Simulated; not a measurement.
# Si2Rh4Ce2, PBE: a self-consistent calculation at fixed positions

Program: an electronic-structure code (development build), plane waves with its own PAW datasets. The cell is strained, with displaced atoms. It was generated, and needn't be a real material.

## Input

Lengths are in Å, energies in eV and positions fractional. Keys for the starting density, mixing and convergence are left out.

```yaml
crystal:
  lattice:
    - [3.994134, 0.064419, 0.030015]
    - [1.855757, -8.831001, -0.182338]
    - [-0.030209, -0.090548, -3.964914]
  atoms:
    - { symbol: Si, position: [0.321534, 0.348592, 0.746657] }
    - { symbol: Si, position: [0.663736, 0.631206, 0.261898] }
    - { symbol: Rh, position: [0.790951, 0.499123, 0.755118] }
    - { symbol: Rh, position: [0.280496, 0.498934, 0.271571] }
    - { symbol: Ce, position: [0.102475, 0.807848, 0.735503] }
    - { symbol: Ce, position: [0.930214, 0.205325, 0.253508] }
    - { symbol: Rh, position: [0.443334, 0.096717, 0.741213] }
    - { symbol: Rh, position: [0.545968, 0.911437, 0.245129] }
kpoints:
  mp_grid: { grid: [5, 2, 5], shift: [0.5, 0.0, 0.5] }
magnetization:
  spin_polarized: false
scf:
  occupations: { method: fermi_dirac }
  lower_state_search: "off"
hamiltonian:
  pseudopotentials: { kind: paw }
  xc: pbe
basis:
  ecutwfc: 420
```

## Result

- Free energy: -40041.3117 eV per cell, -5005.1640 eV per atom (its zero depends on the PAW datasets)
- Energy extrapolated to zero smearing: -40041.1270 eV per cell
- Valence electrons: 100
- k-points at the start of the run: 26
- Spin: not polarised

Electrons near each atom are the smooth valence density's integral over a sphere (radii in Å: Si 1.40, Rh 1.40, Ce 1.40). The spheres may overlap, only waves up to 11 Å⁻¹ are summed, and the values aren't ionic charges.

| Atom | Electrons |
|---|---|
| Si 1 | 4.24 |
| Si 2 | 4.33 |
| Rh 3 | 16.70 |
| Rh 4 | 16.77 |
| Ce 5 | 9.37 |
| Ce 6 | 9.41 |
| Rh 7 | 16.58 |
| Rh 8 | 16.45 |

Long-wave Fourier components of the smooth valence density, as its integral over the cell times exp(-iG·r), in electrons:

| h k l | d, Å | Re | Im |
|---|---|---|---|
| 0 1 0 | 8.853 | -2.98 | -1.44 |
| 0 2 0 | 4.426 | 25.1 | 0.64 |
| 0 0 1 | 3.962 | -2.64 | 0.07 |
| 1 0 0 | 3.921 | -14.2 | -2.30 |
| 1 1 0 | 3.868 | -17.2 | -1.62 |
| 0 1 1 | 3.678 | 5.64 | 0.30 |
| 0 1 -1 | 3.557 | -3.86 | 0.01 |
| 1 -1 0 | 3.356 | -14.6 | -0.59 |
| 1 2 0 | 3.259 | -15.8 | 1.29 |
| 0 2 1 | 3.020 | 11.4 | -0.08 |
| 0 3 0 | 2.951 | -30.4 | 1.21 |
| 0 2 -1 | 2.889 | -12.9 | 1.38 |
| 1 0 -1 | 2.821 | 7.76 | -2.32 |
| 1 1 -1 | 2.773 | -8.09 | 1.91 |

This state isn't known to be the ground state.
